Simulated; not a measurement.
# Si4Hf4, a composed functional: a self-consistent calculation at fixed positions

Program: an electronic-structure code (development build), plane waves with its own PAW datasets. The cell is strained, with displaced atoms. It was generated, and needn't be a real material.

## Input

Lengths are in Å, energies in eV and positions fractional. Keys for the starting density, mixing and convergence are left out.

```yaml
crystal:
  lattice:
    - [6.919012, -0.067991, 0.119802]
    - [-0.037228, 3.827753, -0.040316]
    - [0.09083, -0.055825, 5.264781]
  atoms:
    - { symbol: Si, position: [0.064083, 0.29875, 0.563314] }
    - { symbol: Si, position: [0.440452, 0.748935, 0.122976] }
    - { symbol: Si, position: [0.553581, 0.133532, 0.901481] }
    - { symbol: Si, position: [0.956375, 0.731639, 0.339224] }
    - { symbol: Hf, position: [0.140508, 0.249101, 0.111077] }
    - { symbol: Hf, position: [0.355334, 0.700604, 0.578613] }
    - { symbol: Hf, position: [0.666602, 0.244496, 0.385413] }
    - { symbol: Hf, position: [0.824846, 0.753024, 0.890995] }
kpoints:
  mp_grid: { grid: [3, 5, 4], shift: [0.0, 0.5, 0.0] }
magnetization:
  spin_polarized: false
scf:
  occupations: { method: fermi_dirac, width: 0.0586 }
  lower_state_search: "off"
hamiltonian:
  pseudopotentials: { kind: paw }
  xc: { exchange: rpbe, correlation: lyp }
basis:
  ecutwfc: 420
```

## Result

- Free energy: -65447.4575 eV per cell, -8180.9322 eV per atom (its zero depends on the PAW datasets)
- Energy extrapolated to zero smearing: -65447.4449 eV per cell
- Valence electrons: 120
- k-points at the start of the run: 31
- Spin: not polarised

Electrons near each atom are the smooth valence density's integral over a sphere (radii in Å: Si 1.40, Hf 1.40). The spheres may overlap, only waves up to 11 Å⁻¹ are summed, and the values aren't ionic charges.

| Atom | Electrons |
|---|---|
| Si 1 | 3.93 |
| Si 2 | 4.03 |
| Si 3 | 4.06 |
| Si 4 | 4.00 |
| Hf 5 | 24.23 |
| Hf 6 | 24.17 |
| Hf 7 | 24.09 |
| Hf 8 | 24.15 |

Long-wave Fourier components of the smooth valence density, as its integral over the cell times exp(-iG·r), in electrons:

| h k l | d, Å | Re | Im |
|---|---|---|---|
| 1 0 0 | 6.915 | -0.61 | 4.18 |
| 0 0 1 | 5.262 | -1.85 | -5.99 |
| 1 0 1 | 4.258 | 28.1 | 0.97 |
| 1 0 -1 | 4.120 | 33.0 | 5.97 |
| 0 1 0 | 3.827 | -4.46 | -0.37 |
| 2 0 0 | 3.458 | -24.0 | -1.60 |
| 1 -1 0 | 3.375 | 2.75 | 11.1 |
| 1 1 0 | 3.321 | 0.84 | 0.56 |
| 0 1 -1 | 3.126 | 45.6 | 1.56 |
| 0 1 1 | 3.065 | -33.5 | -3.11 |
| 2 0 1 | 2.936 | -35.6 | -6.46 |
| 1 -1 1 | 2.887 | 39.7 | 2.13 |
| 2 0 -1 | 2.845 | 34.6 | -3.98 |
| 1 1 -1 | 2.811 | -41.4 | 0.02 |

This state isn't known to be the ground state.
